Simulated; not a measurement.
# Ni2F4, r2SCAN: a self-consistent calculation at fixed positions

Program: an electronic-structure code (development build), plane waves with its own PAW datasets. The cell is strained, with displaced atoms. It was generated, and needn't be a real material.

## Input

Lengths are in Å, energies in eV and positions fractional. Keys for the starting density, mixing and convergence are left out.

```yaml
crystal:
  lattice:
    - [4.776589, -7.0e-05, 0.035909]
    - [-7.0e-05, 4.768007, 0.014243]
    - [0.023815, 0.009446, 3.15137]
  atoms:
    - { symbol: Ni, position: [0.980133, 0.967759, 0.993373] }
    - { symbol: Ni, position: [0.510972, 0.48167, 0.498699] }
    - { symbol: F, position: [0.309307, 0.308172, 0.049488] }
    - { symbol: F, position: [0.217753, 0.788599, 0.495086] }
    - { symbol: F, position: [0.732076, 0.728093, 0.995958] }
    - { symbol: F, position: [0.801536, 0.20224, 0.480801] }
kpoints:
  mp_grid: { grid: [4, 4, 6], shift: [0.0, 0.0, 0.0] }
magnetization:
  spin_polarized: true
scf:
  occupations: { method: fermi_dirac }
hamiltonian:
  pseudopotentials: { kind: paw }
  xc: r2scan
basis:
  ecutwfc: 500
```

## Result

- Free energy: -14930.1965 eV per cell, -2488.3661 eV per atom (its zero depends on the PAW datasets)
- Energy extrapolated to zero smearing: -14930.1965 eV per cell
- Valence electrons: 64
- k-points at the start of the run: 52
- Spin: collinear
- Total spin moment of the cell: about 0.0 μB

Electrons near each atom are the smooth valence density's integral over a sphere (radii in Å: Ni 1.38, F 0.96). The spheres may overlap, only waves up to 11 Å⁻¹ are summed, and the values aren't ionic charges. The spin moments are the program's own, from other spheres that don't overlap.

| Atom | Electrons | Spin moment, μB |
|---|---|---|
| Ni 1 | 18.00 | -1.56 |
| Ni 2 | 17.39 | 1.68 |
| F 3 | 6.74 | 0.07 |
| F 4 | 6.74 | -0.04 |
| F 5 | 6.87 | 0.00 |
| F 6 | 6.76 | -0.03 |

Long-wave Fourier components of the smooth valence density, as its integral over the cell times exp(-iG·r), in electrons:

| h k l | d, Å | Re | Im |
|---|---|---|---|
| 1 0 0 | 4.776 | 0.19 | 3.17 |
| 0 1 0 | 4.768 | 0.05 | 1.80 |
| 1 -1 0 | 3.374 | 29.4 | -2.96 |
| 1 1 0 | 3.374 | 28.9 | 7.30 |
| 0 0 1 | 3.151 | -0.24 | -1.99 |
| 1 0 1 | 2.649 | 18.9 | 2.41 |
| 0 1 1 | 2.636 | 17.5 | 5.34 |
| 0 1 -1 | 2.622 | 21.8 | 3.45 |
| 1 0 -1 | 2.612 | 21.2 | 0.49 |
| 2 0 0 | 2.388 | 7.18 | 4.47 |
| 0 2 0 | 2.384 | 6.41 | 8.84 |
| 1 1 1 | 2.320 | -16.7 | 5.96 |
| 1 -1 1 | 2.311 | 17.3 | 0.08 |
| 1 -1 -1 | 2.296 | 16.6 | 0.72 |

This state isn't known to be the ground state.
